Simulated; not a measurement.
# Sn2Ir2, a composed functional: a self-consistent calculation at fixed positions

Program: an electronic-structure code (development build), plane waves with its own PAW datasets. The cell is strained, with displaced atoms. It was generated, and needn't be a real material.

## Input

Lengths are in Å, energies in eV and positions fractional. Keys for the starting density, mixing and convergence are left out.

```yaml
crystal:
  lattice:
    - [1.993954, 3.498769, -0.022001]
    - [-1.940513, 3.467915, -0.033408]
    - [0.015925, -0.044658, 5.703622]
  atoms:
    - { symbol: Sn, position: [0.343491, 0.327243, 0.246486], spin: 0.0 }
    - { symbol: Sn, position: [0.674058, 0.64773, 0.759921], spin: 0.0 }
    - { symbol: Ir, position: [0.99445, 0.021666, 0.01176], spin: 1.0 }
    - { symbol: Ir, position: [0.980271, 0.014156, 0.492489], spin: 1.0 }
kpoints:
  mp_grid: { grid: [3, 3, 2], shift: [0, 0, 0] }
magnetization:
  spin_polarized: true
scf:
  occupations: { method: gaussian, width: 0.023 }
hamiltonian:
  pseudopotentials: { kind: paw }
  xc: { preset: r2scan0, exx: 0.093 }
basis:
  ecutwfc: 500
```

## Result

The hybrid ran on the mesh above. Its free energy and density were then corrected to a 5×5×3 mesh, by adding the change that an r2SCAN run showed between the two meshes.

- Free energy: -35972.6530 eV per cell, -8993.1633 eV per atom (its zero depends on the PAW datasets)
- Valence electrons: 62
- k-points at the start of the run: 10
- Spin: collinear, with every site's spin moment under 0.01 μB

Electrons near each atom are the smooth valence density's integral over a sphere (radii in Å: Sn 1.40, Ir 1.40). The spheres may overlap, only waves up to 11 Å⁻¹ are summed, and the values aren't ionic charges.

| Atom | Electrons |
|---|---|
| Sn 1 | 12.46 |
| Sn 2 | 12.38 |
| Ir 3 | 16.21 |
| Ir 4 | 16.12 |

Long-wave Fourier components of the smooth valence density, as its integral over the cell times exp(-iG·r), in electrons:

| h k l | d, Å | Re | Im |
|---|---|---|---|
| 0 0 1 | 5.703 | 0.96 | -1.78 |
| 1 1 0 | 3.483 | 14.4 | -0.95 |
| 1 0 0 | 3.449 | 13.3 | 2.33 |
| 0 1 0 | 3.403 | 12.7 | -3.32 |
| 1 1 -1 | 2.994 | -14.7 | -0.81 |
| 1 0 -1 | 2.954 | 13.4 | -0.17 |
| 1 1 1 | 2.952 | 13.8 | -2.51 |
| 1 0 1 | 2.947 | -13.9 | -1.02 |
| 0 1 -1 | 2.939 | 13.1 | 2.01 |
| 0 1 1 | 2.906 | -13.8 | -2.44 |
| 0 0 2 | 2.852 | 3.38 | 0.13 |
| 1 1 -2 | 2.224 | 18.2 | 0.18 |
| 1 0 -2 | 2.200 | 20.2 | 1.34 |
| 0 1 -2 | 2.200 | 20.4 | -0.33 |

This state isn't known to be the ground state.
